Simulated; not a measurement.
# I2Hg, PBE: a self-consistent calculation at fixed positions

Program: an electronic-structure code (development build), plane waves with its own PAW datasets. The cell is a known structure type with other elements put in, then strained and with its atoms displaced. It was generated, and needn't be a real material.

## Input

Lengths are in Å, energies in eV and positions fractional. Keys for the starting density, mixing and convergence are left out.

```yaml
crystal:
  lattice:
    - [4.155506, 0.004932, -0.020743]
    - [-2.073482, 3.586127, 0.036755]
    - [-0.037107, 0.0545, 7.439977]
  atoms:
    - { symbol: I, position: [0.30881, 0.641037, 0.260514] }
    - { symbol: I, position: [0.644742, 0.332533, 0.757928] }
    - { symbol: Hg, position: [0.990569, 0.959109, 0.003792] }
kpoints:
  mp_grid: { grid: [5, 5, 3], shift: [0.5, 0.5, 0.0] }
magnetization:
  spin_polarized: false
scf:
  occupations: { method: gaussian, width: 0.0904 }
  lower_state_search: "off"
hamiltonian:
  pseudopotentials: { kind: paw }
  xc: pbe
basis:
  ecutwfc: 420
```

## Result

- Free energy: -28839.8548 eV per cell, -9613.2849 eV per atom (its zero depends on the PAW datasets)
- Energy extrapolated to zero smearing: -28839.8548 eV per cell
- Valence electrons: 54
- k-points at the start of the run: 38
- Spin: not polarised

Electrons near each atom are the smooth valence density's integral over a sphere (radii in Å: I 1.40, Hg 1.40). The spheres may overlap, only waves up to 11 Å⁻¹ are summed, and the values aren't ionic charges.

| Atom | Electrons |
|---|---|
| I 1 | 15.04 |
| I 2 | 15.05 |
| Hg 3 | 18.43 |

Long-wave Fourier components of the smooth valence density, as the integral over the cell of the density times exp(-iG·r), in electrons:

| h k l | d, Å | Re | Im |
|---|---|---|---|
| 0 0 1 | 7.439 | 18.0 | -0.44 |
| 0 0 2 | 3.720 | -9.13 | 2.06 |
| 1 0 0 | 3.600 | 2.85 | -0.82 |
| 1 -1 0 | 3.592 | 3.76 | -3.41 |
| 0 1 0 | 3.588 | 0.63 | 2.51 |
| 1 -1 -1 | 3.255 | -6.12 | -4.65 |
| 0 1 1 | 3.251 | 30.8 | 3.51 |
| 1 0 -1 | 3.242 | 31.6 | 4.90 |
| 1 0 1 | 3.239 | -5.35 | -1.17 |
| 1 -1 1 | 3.215 | 32.1 | -2.79 |
| 0 1 -1 | 3.213 | -4.73 | 1.19 |
| 1 -1 -2 | 2.605 | 18.7 | -0.22 |
| 0 1 2 | 2.602 | 20.5 | 1.99 |
| 1 0 -2 | 2.588 | 19.0 | 3.32 |

This state isn't known to be the ground state.
